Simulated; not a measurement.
# SbFe2Na3O6, PBE: a self-consistent calculation at fixed positions

Program: an electronic-structure code (development build), plane waves with its own PAW datasets. The cell is strained, with displaced atoms. It was generated, and needn't be a real material.

## Input

Lengths are in Å, energies in eV and positions fractional. Keys for the starting density, mixing and convergence are left out.

```yaml
crystal:
  lattice:
    - [2.611995, 4.547081, 0.008523]
    - [2.678624, -4.585583, -0.000494]
    - [1.760828, -0.018129, -5.291288]
  atoms:
    - { symbol: Sb, position: [0.002755, 0.020774, 0.001054] }
    - { symbol: Fe, position: [0.669542, 0.310797, 0.005109] }
    - { symbol: Fe, position: [0.30824, 0.663127, 0.000221] }
    - { symbol: Na, position: [0.476625, 0.469955, 0.505759] }
    - { symbol: Na, position: [0.841032, 0.197358, 0.505716] }
    - { symbol: Na, position: [0.21051, 0.84389, 0.469789] }
    - { symbol: O, position: [0.60667, 0.932968, 0.211691] }
    - { symbol: O, position: [0.049642, 0.398304, 0.793877] }
    - { symbol: O, position: [0.319731, 0.036651, 0.812357] }
    - { symbol: O, position: [0.901164, 0.610431, 0.211033] }
    - { symbol: O, position: [0.706221, 0.730326, 0.840622] }
    - { symbol: O, position: [0.256453, 0.23245, 0.191314] }
kpoints:
  mp_grid: { grid: [4, 4, 4], shift: [0.5, 0.0, 0.0] }
magnetization:
  spin_polarized: false
scf:
  occupations: { method: fermi_dirac }
  lower_state_search: "off"
hamiltonian:
  pseudopotentials: { kind: paw }
  xc: pbe
basis:
  ecutwfc: 420
```

## Result

- Free energy: -23307.3970 eV per cell, -1942.2831 eV per atom (its zero depends on the PAW datasets)
- Energy extrapolated to zero smearing: -23307.3433 eV per cell
- Valence electrons: 110
- k-points at the start of the run: 32
- Spin: not polarised

Electrons near each atom are the smooth valence density's integral over a sphere (radii in Å: Sb 1.40, Fe 1.40, Na 1.40, O 0.95). The spheres may overlap, only waves up to 11 Å⁻¹ are summed, and the values aren't ionic charges.

| Atom | Electrons |
|---|---|
| Sb 1 | 14.51 |
| Fe 2 | 16.11 |
| Fe 3 | 15.96 |
| Na 4 | 8.53 |
| Na 5 | 8.51 |
| Na 6 | 8.64 |
| O 7 | 5.74 |
| O 8 | 5.76 |
| O 9 | 5.86 |
| O 10 | 5.71 |
| O 11 | 5.70 |
| O 12 | 5.79 |

Long-wave Fourier components of the smooth valence density, as its integral over the cell times exp(-iG·r), in electrons:

| h k l | d, Å | Re | Im |
|---|---|---|---|
| 0 0 1 | 5.294 | 28.0 | -2.32 |
| 1 -1 0 | 4.566 | -5.31 | 0.13 |
| 0 1 0 | 4.425 | -0.13 | -3.47 |
| 1 0 0 | 4.376 | -0.43 | -3.26 |
| 0 1 1 | 3.983 | 1.77 | -1.03 |
| 1 0 1 | 3.942 | 2.51 | 2.26 |
| 1 -1 -1 | 3.461 | 1.22 | -0.01 |
| 1 -1 1 | 3.454 | -3.88 | 1.01 |
| 0 1 -1 | 3.009 | -1.18 | 2.64 |
| 1 0 -1 | 2.995 | -1.16 | -0.06 |
| 0 0 2 | 2.647 | 28.8 | 2.82 |
| 1 -2 0 | 2.619 | 9.13 | -0.35 |
| 0 1 2 | 2.614 | -8.68 | -1.91 |
| 1 1 1 | 2.608 | 9.45 | 2.62 |

This state isn't known to be the ground state.
